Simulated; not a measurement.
# Al2Pt2, PBE: a self-consistent calculation at fixed positions

Program: an electronic-structure code (development build), plane waves with its own PAW datasets. The cell is a known structure type with other elements put in, then strained and with its atoms displaced. It was generated, and needn't be a real material.

## Input

Lengths are in Å, energies in eV and positions fractional. Keys for the starting density, mixing and convergence are left out.

```yaml
crystal:
  lattice:
    - [3.291056, 0.019115, -0.027165]
    - [1.617674, -4.813522, -0.056837]
    - [0.032213, -0.035198, -3.937519]
  atoms:
    - { symbol: Al, position: [0.147545, 0.714562, 0.736896] }
    - { symbol: Al, position: [0.866242, 0.262573, 0.252873] }
    - { symbol: Pt, position: [0.414902, 0.18111, 0.742662] }
    - { symbol: Pt, position: [0.582579, 0.81433, 0.231711] }
kpoints:
  mp_grid: { grid: [6, 4, 5], shift: [0.5, 0.5, 0.0] }
magnetization:
  spin_polarized: false
scf:
  occupations: { method: fermi_dirac }
  lower_state_search: "off"
hamiltonian:
  pseudopotentials: { kind: paw }
  xc: pbe
basis:
  ecutwfc: 420
```

## Result

- Free energy: -26123.9737 eV per cell, -6530.9934 eV per atom (its zero depends on the PAW datasets)
- Energy extrapolated to zero smearing: -26123.9388 eV per cell
- Valence electrons: 42
- k-points at the start of the run: 60
- Spin: not polarised

Electrons near each atom are the smooth valence density's integral over a sphere (radii in Å: Al 1.40, Pt 1.40). The spheres may overlap, only waves up to 11 Å⁻¹ are summed, and the values aren't ionic charges.

| Atom | Electrons |
|---|---|
| Al 1 | 2.30 |
| Al 2 | 2.32 |
| Pt 3 | 17.27 |
| Pt 4 | 17.26 |

Long-wave Fourier components of the smooth valence density, as its integral over the cell times exp(-iG·r), in electrons:

| h k l | d, Å | Re | Im |
|---|---|---|---|
| 0 1 0 | 4.822 | 11.4 | 0.13 |
| 0 0 1 | 3.937 | 0.79 | 0.07 |
| 1 0 0 | 3.126 | -18.8 | -0.20 |
| 1 1 0 | 3.103 | -17.4 | -0.38 |
| 0 1 1 | 3.077 | 19.5 | 1.85 |
| 0 1 -1 | 3.023 | -18.7 | 1.38 |
| 1 1 1 | 2.463 | -10.8 | -1.11 |
| 1 0 1 | 2.460 | 8.33 | 0.72 |
| 1 0 -1 | 2.436 | -9.22 | 0.67 |
| 1 1 -1 | 2.412 | 9.49 | -0.55 |
| 0 2 0 | 2.411 | -11.5 | -0.34 |
| 1 -1 0 | 2.313 | 1.75 | 0.00 |
| 1 2 0 | 2.286 | 3.30 | 0.11 |
| 0 2 1 | 2.073 | 9.55 | 1.05 |

This state isn't known to be the ground state.
